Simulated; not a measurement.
# YRbS2, PBE: a self-consistent calculation at fixed positions

Program: an electronic-structure code (development build), plane waves with its own PAW datasets. The cell matches entry 2105804 of the Crystallography Open Database, at 1.040 times its volume per atom.

## Input

Lengths are in Å, energies in eV and positions fractional. Keys for the starting density, mixing and convergence are left out.

```yaml
crystal:
  lattice:
    - [4.097288, 0.0, 0.0]
    - [-2.048644, 3.548362, 0.0]
    - [-2.048644, 1.182787, 7.7084]
  atoms:
    - { symbol: "Y", position: [0.5, 0.5, 0.5] }
    - { symbol: Rb, position: [0.0, 0.0, 0.0] }
    - { symbol: S, position: [0.2309, 0.7691, 0.6927] }
    - { symbol: S, position: [0.7691, 0.2309, 0.3073] }
kpoints:
  mp_grid: { grid: [5, 5, 3], shift: [0.0, 0.0, 0.0] }
magnetization:
  spin_polarized: false
scf:
  occupations: { method: fermi_dirac }
  lower_state_search: "off"
hamiltonian:
  pseudopotentials: { kind: paw }
  xc: pbe
basis:
  ecutwfc: 420
```

## Result

- Free energy: -8927.6702 eV per cell, -2231.9175 eV per atom (its zero depends on the PAW datasets)
- Energy extrapolated to zero smearing: -8927.6702 eV per cell
- Valence electrons: 32
- k-points at the start of the run: 24
- Spin: not polarised

Electrons near each atom are the smooth valence density's integral over a sphere (radii in Å: Y 1.40, Rb 1.40, S 1.32). The spheres may overlap, only waves up to 11 Å⁻¹ are summed, and the values aren't ionic charges.

| Atom | Electrons |
|---|---|
| Y 1 | 8.77 |
| Rb 2 | 7.48 |
| S 3 | 5.37 |
| S 4 | 5.37 |

Long-wave Fourier components of the smooth valence density, as its integral over the cell times exp(-iG·r), in electrons:

| h k l | d, Å | Re | Im |
|---|---|---|---|
| 0 0 1 | 7.708 | -5.59 | 0.00 |
| 0 0 2 | 3.854 | 6.27 | 0.00 |
| 0 1 0 | 3.507 | -0.25 | 0.00 |
| 1 0 0 | 3.507 | -0.25 | 0.00 |
| 1 -1 -1 | 3.507 | -0.25 | 0.00 |
| 0 1 1 | 3.392 | 4.38 | 0.00 |
| 1 -1 0 | 3.392 | 4.38 | 0.00 |
| 1 0 -1 | 3.392 | 4.38 | 0.00 |
| 0 1 -1 | 3.024 | 14.4 | 0.00 |
| 1 0 1 | 3.024 | 14.4 | 0.00 |
| 1 -1 -2 | 3.024 | 14.4 | 0.00 |
| 0 1 2 | 2.815 | 1.66 | 0.00 |
| 1 -1 1 | 2.815 | 1.66 | 0.00 |
| 1 0 -2 | 2.815 | 1.66 | 0.00 |

This state isn't known to be the ground state.
